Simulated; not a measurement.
# VAgF3, PBE with spin-orbit coupling: a self-consistent calculation at fixed positions

Program: an electronic-structure code (development build), plane waves with its own PAW datasets. The cell is a known structure type with other elements put in, at an estimated volume. It was generated, and needn't be a real material.

## Input

Lengths are in Å, energies in eV and positions fractional. Keys for the starting density, mixing and convergence are left out.

```yaml
crystal:
  lattice:
    - [3.91311, 0.0, 0.0]
    - [0.0, 3.91311, 0.0]
    - [0.0, 0.0, 3.91311]
  atoms:
    - { symbol: V, position: [0.5, 0.5, 0.5], spin: 2, spin_axis: [1.0, 0.0, 0.0] }
    - { symbol: Ag, position: [0.0, 0.0, 0.0] }
    - { symbol: F, position: [0.5, 0.5, 0.0] }
    - { symbol: F, position: [0.0, 0.5, 0.5] }
    - { symbol: F, position: [0.5, 0.0, 0.5] }
kpoints:
  mp_grid: { grid: [5, 5, 5], shift: [0.0, 0.0, 0.0] }
magnetization:
  noncollinear: true
  spin_orbit: true
scf:
  occupations: { method: fermi_dirac, width: 0.122 }
hamiltonian:
  pseudopotentials: { kind: paw_fr }
  xc: pbe
basis:
  ecutwfc: 420
```

## Result

- Free energy: -12931.2372 eV per cell, -2586.2474 eV per atom (its zero depends on the PAW datasets)
- Energy extrapolated to zero smearing: -12931.1901 eV per cell
- Valence electrons: 53
- k-points at the start of the run: 18
- Spin: spinor wavefunctions
- Total spin moment of the cell: about (2.6, 0.0, 0.0) μB

Electrons near each atom are the smooth valence density's integral over a sphere (radii in Å: V 1.40, Ag 1.40, F 0.96). The spheres may overlap, only waves up to 11 Å⁻¹ are summed, and the values aren't ionic charges. The spin moments are the program's own, under a smooth weight round each atom that overlaps its neighbours', so an atom can show some of a neighbour's spin and they needn't add up to the total.

| Atom | Electrons | Spin moment (x, y, z), μB |
|---|---|---|
| V 1 | 12.96 | 2.13, 0.00, 0.00 |
| Ag 2 | 17.81 | 0.01, 0.00, 0.00 |
| F 3 | 6.76 | 0.28, 0.00, 0.00 |
| F 4 | 6.76 | 0.28, 0.00, 0.00 |
| F 5 | 6.76 | 0.28, 0.00, 0.00 |

Long-wave Fourier components of the smooth valence density, as its integral over the cell times exp(-iG·r), in electrons:

| h k l | d, Å | Re | Im |
|---|---|---|---|
| 0 0 1 | 3.913 | -0.98 | 0.00 |
| 0 1 0 | 3.913 | -0.98 | 0.00 |
| 1 0 0 | 3.913 | -0.98 | 0.00 |
| 0 1 1 | 2.767 | 14.6 | 0.00 |
| 0 1 -1 | 2.767 | 14.6 | 0.00 |
| 1 0 1 | 2.767 | 14.6 | 0.00 |
| 1 0 -1 | 2.767 | 14.6 | 0.00 |
| 1 1 0 | 2.767 | 14.6 | 0.00 |
| 1 -1 0 | 2.767 | 14.6 | 0.00 |
| 1 1 1 | 2.259 | 16.7 | 0.00 |
| 1 1 -1 | 2.259 | 16.7 | 0.00 |
| 1 -1 1 | 2.259 | 16.7 | 0.00 |
| 1 -1 -1 | 2.259 | 16.7 | 0.00 |
| 0 0 2 | 1.957 | 25.6 | 0.00 |

This state isn't known to be the ground state.
